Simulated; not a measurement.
# TmPd2Si2, a composed functional +U: a self-consistent calculation at fixed positions

Program: an electronic-structure code (development build), plane waves with its own PAW datasets. The cell matches entry 1538946 of the Crystallography Open Database, at 1.005 times its volume per atom.

## Input

Lengths are in Å, energies in eV and positions fractional. Keys for the starting density, mixing and convergence are left out.

```yaml
crystal:
  lattice:
    - [0.0, 4.104242, 0.0]
    - [4.104242, 0.0, 0.0]
    - [2.052121, 2.052121, -4.948527]
  atoms:
    - { symbol: Tm, position: [0.0, 0.0, 0.0] }
    - { symbol: Pd, position: [0.75, 0.25, 0.5] }
    - { symbol: Pd, position: [0.25, 0.75, 0.5] }
    - { symbol: Si, position: [0.375, 0.375, 0.25] }
    - { symbol: Si, position: [0.625, 0.625, 0.75] }
kpoints:
  mp_grid: { grid: [5, 5, 4], shift: [0.0, 0.0, 0.0] }
magnetization:
  spin_polarized: false
scf:
  occupations: { method: fermi_dirac, width: 0.0337 }
hamiltonian:
  pseudopotentials: { kind: paw }
  xc:
    exchange: { pbe: { weight: 1.0, kappa: 1.081, mu: 0.1449 } }
    correlation: pbe
  hubbard:
    projectors: all-electron-ortho-atomic
    sites: [{ species: Pd, l: d, u_eff: 2.06 }]
basis:
  ecutwfc: 420
```

## Result

- Free energy: -27898.9910 eV per cell, -5579.7982 eV per atom (its zero depends on the PAW datasets)
- Energy extrapolated to zero smearing: -27898.9571 eV per cell
- Valence electrons: 67
- k-points at the start of the run: 33
- Spin: not polarised

Electrons near each atom are the smooth valence density's integral over a sphere (radii in Å: Tm 1.40, Pd 1.40, Si 1.40). The spheres may overlap, only waves up to 11 Å⁻¹ are summed, and the values aren't ionic charges.

| Atom | Electrons |
|---|---|
| Tm 1 | 20.83 |
| Pd 2 | 17.73 |
| Pd 3 | 17.73 |
| Si 4 | 3.77 |
| Si 5 | 3.77 |

Eigenvalues of the Hubbard occupation matrices (for one spin):

- Pd 2 4d: 0.92 0.92 0.92 0.94 0.95
- Pd 3 4d: 0.92 0.92 0.92 0.94 0.95

Long-wave Fourier components of the smooth valence density, as its integral over the cell times exp(-iG·r), in electrons:

| h k l | d, Å | Re | Im |
|---|---|---|---|
| 0 0 1 | 4.949 | -10.9 | 0.00 |
| 0 1 0 | 3.791 | 15.2 | 0.00 |
| 0 1 1 | 3.791 | 15.2 | 0.00 |
| 1 0 0 | 3.791 | 15.2 | 0.00 |
| 1 0 1 | 3.791 | 15.2 | 0.00 |
| 1 1 1 | 2.902 | -5.38 | 0.00 |
| 1 -1 0 | 2.902 | -5.38 | 0.00 |
| 0 1 2 | 2.571 | 15.1 | 0.00 |
| 0 1 -1 | 2.571 | 15.1 | 0.00 |
| 1 0 2 | 2.571 | 15.1 | 0.00 |
| 1 0 -1 | 2.571 | 15.1 | 0.00 |
| 1 1 0 | 2.503 | 33.7 | 0.00 |
| 1 1 2 | 2.503 | 33.7 | 0.00 |
| 1 -1 1 | 2.503 | 33.7 | 0.00 |

This state isn't known to be the ground state.
